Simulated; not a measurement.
# Tl8Lu2, a composed functional: a self-consistent calculation at fixed positions

Program: an electronic-structure code (development build), plane waves with its own PAW datasets. The cell is a known structure type with other elements put in, then strained and with its atoms displaced. It was generated, and needn't be a real material.

## Input

Lengths are in Å, energies in eV and positions fractional. Keys for the starting density, mixing and convergence are left out.

```yaml
crystal:
  lattice:
    - [0.169728, 5.139542, -0.075176]
    - [5.824316, -2.372987, -0.010251]
    - [-1.417044, 2.648466, -9.247483]
  atoms:
    - { symbol: Tl, position: [0.403792, 0.289712, 0.449143] }
    - { symbol: Tl, position: [0.542838, 0.704819, 0.587204] }
    - { symbol: Tl, position: [0.127229, 0.22637, 0.986389] }
    - { symbol: Tl, position: [0.791634, 0.78751, 0.056813] }
    - { symbol: Tl, position: [0.150613, 0.957311, 0.686215] }
    - { symbol: Tl, position: [0.810551, 0.013927, 0.306137] }
    - { symbol: Tl, position: [0.572471, 0.226344, 0.122923] }
    - { symbol: Tl, position: [0.39897, 0.774295, 0.902835] }
    - { symbol: Lu, position: [0.086809, 0.638987, 0.311387] }
    - { symbol: Lu, position: [0.791339, 0.330607, 0.728369] }
kpoints:
  mp_grid: { grid: [4, 3, 2], shift: [0.5, 0.5, 0.5] }
magnetization:
  spin_polarized: false
scf:
  occupations: { method: cold, width: 0.0233 }
  lower_state_search: "off"
hamiltonian:
  pseudopotentials: { kind: paw }
  xc:
    exchange: { pbe: { weight: 1.0, kappa: 0.921, mu: 0.1113 } }
    correlation: lda
basis:
  ecutwfc: 420
```

## Result

- Free energy: -120160.3169 eV per cell, -12016.0317 eV per atom (its zero depends on the PAW datasets)
- Energy extrapolated to zero smearing: -120160.3171 eV per cell
- Valence electrons: 154
- k-points at the start of the run: 12
- Spin: not polarised

Electrons near each atom are the smooth valence density's integral over a sphere (radii in Å: Tl 1.40, Lu 1.40). The spheres may overlap, only waves up to 11 Å⁻¹ are summed, and the values aren't ionic charges.

| Atom | Electrons |
|---|---|
| Tl 1 | 11.45 |
| Tl 2 | 11.49 |
| Tl 3 | 11.45 |
| Tl 4 | 11.55 |
| Tl 5 | 11.39 |
| Tl 6 | 11.49 |
| Tl 7 | 11.42 |
| Tl 8 | 11.39 |
| Lu 9 | 22.66 |
| Lu 10 | 22.63 |

Long-wave Fourier components of the smooth valence density, as its integral over the cell times exp(-iG·r), in electrons:

| h k l | d, Å | Re | Im |
|---|---|---|---|
| 0 0 1 | 9.219 | -0.95 | -0.88 |
| 0 1 0 | 5.829 | -2.00 | -0.75 |
| 0 1 -1 | 5.310 | -3.28 | -3.49 |
| 1 0 0 | 4.707 | 7.60 | 8.41 |
| 1 0 1 | 4.622 | -5.67 | -5.84 |
| 0 1 1 | 4.616 | 23.1 | -2.55 |
| 0 0 2 | 4.609 | -16.1 | 0.06 |
| 1 -1 1 | 4.535 | 3.30 | 4.09 |
| 1 -1 0 | 4.357 | -15.6 | -5.36 |
| 0 1 -2 | 3.922 | 15.8 | 9.17 |
| 1 0 -1 | 3.864 | 8.11 | 13.8 |
| 1 -1 2 | 3.832 | 33.5 | 0.15 |
| 1 0 2 | 3.726 | -5.15 | -3.67 |
| 1 -1 -1 | 3.530 | 4.30 | 9.89 |

This state isn't known to be the ground state.
